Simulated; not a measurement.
# Sn2Pd4Sc2, PBE with spin-orbit coupling: a self-consistent calculation at fixed positions

Program: an electronic-structure code (development build), plane waves with its own PAW datasets. The cell is a crystal's, with a point defect. It was generated, and needn't be a real material.

## Input

Lengths are in Å, energies in eV and positions fractional. Keys for the starting density, mixing and convergence are left out.

```yaml
crystal:
  lattice:
    - [-3.418268, -0.028951, 3.444203]
    - [3.321798, -0.054828, 3.347733]
    - [-0.025878, 6.653985, -0.083779]
  atoms:
    - { symbol: Sn, position: [0.009168, 0.99098, 0.498462] }
    - { symbol: Sn, position: [0.495269, 0.497042, 0.001126] }
    - { symbol: Pd, position: [0.998219, 0.989041, 0.998856] }
    - { symbol: Sc, position: [0.507381, 0.508616, 0.501485] }
    - { symbol: Pd, position: [0.996835, 0.475553, 0.247294] }
    - { symbol: Sc, position: [0.501371, 0.996528, 0.751425] }
    - { symbol: Pd, position: [0.988563, 0.498994, 0.747998] }
    - { symbol: Pd, position: [0.498476, 0.985842, 0.253552] }
kpoints:
  mp_grid: { grid: [4, 4, 3], shift: [0.0, 0.5, 0.5] }
magnetization:
  noncollinear: true
  spin_orbit: true
scf:
  occupations: { method: fermi_dirac }
hamiltonian:
  pseudopotentials: { kind: paw_fr }
  xc: pbe
basis:
  ecutwfc: 420
```

## Result

- Free energy: -44228.6239 eV per cell, -5528.5780 eV per atom (its zero depends on the PAW datasets)
- Energy extrapolated to zero smearing: -44228.5270 eV per cell
- Valence electrons: 122
- k-points at the start of the run: 24
- Spin: spinor wavefunctions, with every site's spin moment under 0.01 μB

Electrons near each atom are the smooth valence density's integral over a sphere (radii in Å: Sn 1.40, Pd 1.40, Sc 1.40). The spheres may overlap, only waves up to 11 Å⁻¹ are summed, and the values aren't ionic charges.

| Atom | Electrons |
|---|---|
| Sn 1 | 12.30 |
| Sn 2 | 12.28 |
| Pd 3 | 17.15 |
| Sc 4 | 9.55 |
| Pd 5 | 17.20 |
| Sc 6 | 9.64 |
| Pd 7 | 17.22 |
| Pd 8 | 17.22 |

Long-wave Fourier components of the smooth valence density, as the integral over the cell of the density times exp(-iG·r), in electrons:

| h k l | d, Å | Re | Im |
|---|---|---|---|
| 0 0 1 | 6.652 | 6.64 | -6.81 |
| 1 0 0 | 4.852 | 13.1 | 0.93 |
| 0 1 0 | 4.715 | 0.15 | 1.04 |
| 1 0 -1 | 3.943 | 2.90 | -6.08 |
| 1 0 1 | 3.898 | 1.04 | 6.20 |
| 0 1 -1 | 3.890 | 2.34 | 5.96 |
| 0 1 1 | 3.805 | 0.43 | -6.47 |
| 1 1 0 | 3.394 | -7.31 | -3.83 |
| 1 -1 0 | 3.369 | -7.40 | 0.48 |
| 0 0 2 | 3.326 | -7.43 | 0.13 |
| 1 1 -1 | 3.054 | 7.83 | -3.25 |
| 1 -1 1 | 3.015 | 8.71 | 5.63 |
| 1 -1 -1 | 2.995 | 2.55 | -4.99 |
| 1 1 1 | 2.993 | 3.39 | 7.20 |

This state isn't known to be the ground state.
